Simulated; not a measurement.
# Pd3Lu, r2SCAN: a self-consistent calculation at fixed positions

Program: an electronic-structure code (development build), plane waves with its own PAW datasets. The cell is a slab in vacuum. It was generated, and needn't be a real material.

## Input

Lengths are in Å, energies in eV and positions fractional. Keys for the starting density, mixing and convergence are left out.

```yaml
crystal:
  lattice:
    - [4.026615, 0.0, 0.0]
    - [-0.113999, -3.952521, 0.0]
    - [0.0, 0.0, 16.950547]
  atoms:
    - { symbol: Pd, position: [0.527112, 0.95532, 0.163209] }
    - { symbol: Pd, position: [0.94393, 0.497307, 0.168675] }
    - { symbol: Pd, position: [0.513077, 0.519874, 0.060744] }
    - { symbol: Lu, position: [0.976888, 0.008556, 0.064694] }
kpoints:
  mp_grid: { grid: [5, 5, 1], shift: [0.5, 0.0, 0.0] }
magnetization:
  spin_polarized: false
scf:
  occupations: { method: fermi_dirac, width: 0.026 }
  lower_state_search: "off"
hamiltonian:
  pseudopotentials: { kind: paw }
  xc: r2scan
basis:
  ecutwfc: 500
```

## Result

- Free energy: -35700.1855 eV per cell, -8925.0464 eV per atom (its zero depends on the PAW datasets)
- Energy extrapolated to zero smearing: -35700.1822 eV per cell
- Valence electrons: 79
- k-points at the start of the run: 13
- Spin: not polarised

Electrons near each atom are the smooth valence density's integral over a sphere (radii in Å: Pd 1.40, Lu 1.40). The spheres may overlap, only waves up to 11 Å⁻¹ are summed, and the values aren't ionic charges.

| Atom | Electrons |
|---|---|
| Pd 1 | 17.55 |
| Pd 2 | 17.47 |
| Pd 3 | 17.55 |
| Lu 4 | 23.16 |

Long-wave Fourier components of the smooth valence density, as its integral over the cell times exp(-iG·r), in electrons:

| h k l | d, Å | Re | Im |
|---|---|---|---|
| 0 0 1 | 16.951 | 56.9 | -47.0 |
| 0 0 2 | 8.475 | 11.7 | -58.4 |
| 0 0 3 | 5.650 | -17.5 | -35.6 |
| 0 0 4 | 4.238 | -15.5 | -10.1 |
| 1 0 0 | 4.025 | 4.85 | 11.3 |
| 0 1 0 | 3.953 | 5.17 | 4.32 |
| 1 0 1 | 3.916 | 11.9 | 5.06 |
| 1 0 -1 | 3.916 | -3.54 | 9.46 |
| 0 1 1 | 3.849 | 8.48 | 0.61 |
| 0 1 -1 | 3.849 | 1.97 | 4.43 |
| 1 0 2 | 3.636 | 11.5 | -4.27 |
| 1 0 -2 | 3.636 | -5.91 | 2.82 |
| 0 1 2 | 3.582 | 7.88 | -5.66 |
| 0 1 -2 | 3.582 | 0.99 | 3.60 |

This state isn't known to be the ground state.
